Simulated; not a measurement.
# PbBa2Sb2, r2SCAN: a self-consistent calculation at fixed positions

Program: an electronic-structure code (development build), plane waves with its own PAW datasets. The cell is a slab in vacuum. It was generated, and needn't be a real material.

## Input

Lengths are in Å, energies in eV and positions fractional. Keys for the starting density, mixing and convergence are left out.

```yaml
crystal:
  lattice:
    - [4.814711, 0.0, 0.0]
    - [2.450261, -6.293876, 0.0]
    - [0.0, 0.0, 13.674394]
  atoms:
    - { symbol: Pb, position: [0.935003, 0.826277, 0.240457] }
    - { symbol: Ba, position: [0.437998, 0.510237, 0.339402] }
    - { symbol: Ba, position: [0.127549, 0.252398, 0.100746] }
    - { symbol: Sb, position: [0.452263, 0.63651, 0.094761] }
    - { symbol: Sb, position: [0.197702, 0.095967, 0.354505] }
kpoints:
  mp_grid: { grid: [4, 3, 1], shift: [0.5, 0.5, 0.0] }
magnetization:
  spin_polarized: false
scf:
  occupations: { method: fermi_dirac, width: 0.0428 }
  lower_state_search: "off"
hamiltonian:
  pseudopotentials: { kind: paw }
  xc: r2scan
basis:
  ecutwfc: 500
```

## Result

- Free energy: -36849.9900 eV per cell, -7369.9980 eV per atom (its zero depends on the PAW datasets)
- Energy extrapolated to zero smearing: -36849.9872 eV per cell
- Valence electrons: 64
- k-points at the start of the run: 6
- Spin: not polarised

Electrons near each atom are the smooth valence density's integral over a sphere (radii in Å: Pb 1.40, Ba 1.40, Sb 1.40). The spheres may overlap, only waves up to 11 Å⁻¹ are summed, and the values aren't ionic charges.

| Atom | Electrons |
|---|---|
| Pb 1 | 12.04 |
| Ba 2 | 7.41 |
| Ba 3 | 7.33 |
| Sb 4 | 13.13 |
| Sb 5 | 13.09 |

Long-wave Fourier components of the smooth valence density, as its integral over the cell times exp(-iG·r), in electrons:

| h k l | d, Å | Re | Im |
|---|---|---|---|
| 0 0 1 | 13.674 | 6.55 | -46.7 |
| 0 0 2 | 6.837 | -11.7 | -1.36 |
| 0 1 0 | 6.294 | 0.20 | 6.27 |
| 0 1 1 | 5.717 | -3.64 | 4.54 |
| 0 1 -1 | 5.717 | -15.7 | 10.4 |
| 0 1 2 | 4.631 | 2.33 | 4.74 |
| 0 1 -2 | 4.631 | -17.2 | -16.8 |
| 0 0 3 | 4.558 | 10.5 | -12.0 |
| 1 1 0 | 4.507 | 8.80 | -9.32 |
| 1 0 0 | 4.487 | 0.66 | -16.8 |
| 1 1 1 | 4.281 | 1.08 | -7.34 |
| 1 1 -1 | 4.281 | 6.89 | 4.05 |
| 1 0 1 | 4.263 | -15.6 | -1.96 |
| 1 0 -1 | 4.263 | 5.54 | 5.79 |

This state isn't known to be the ground state.
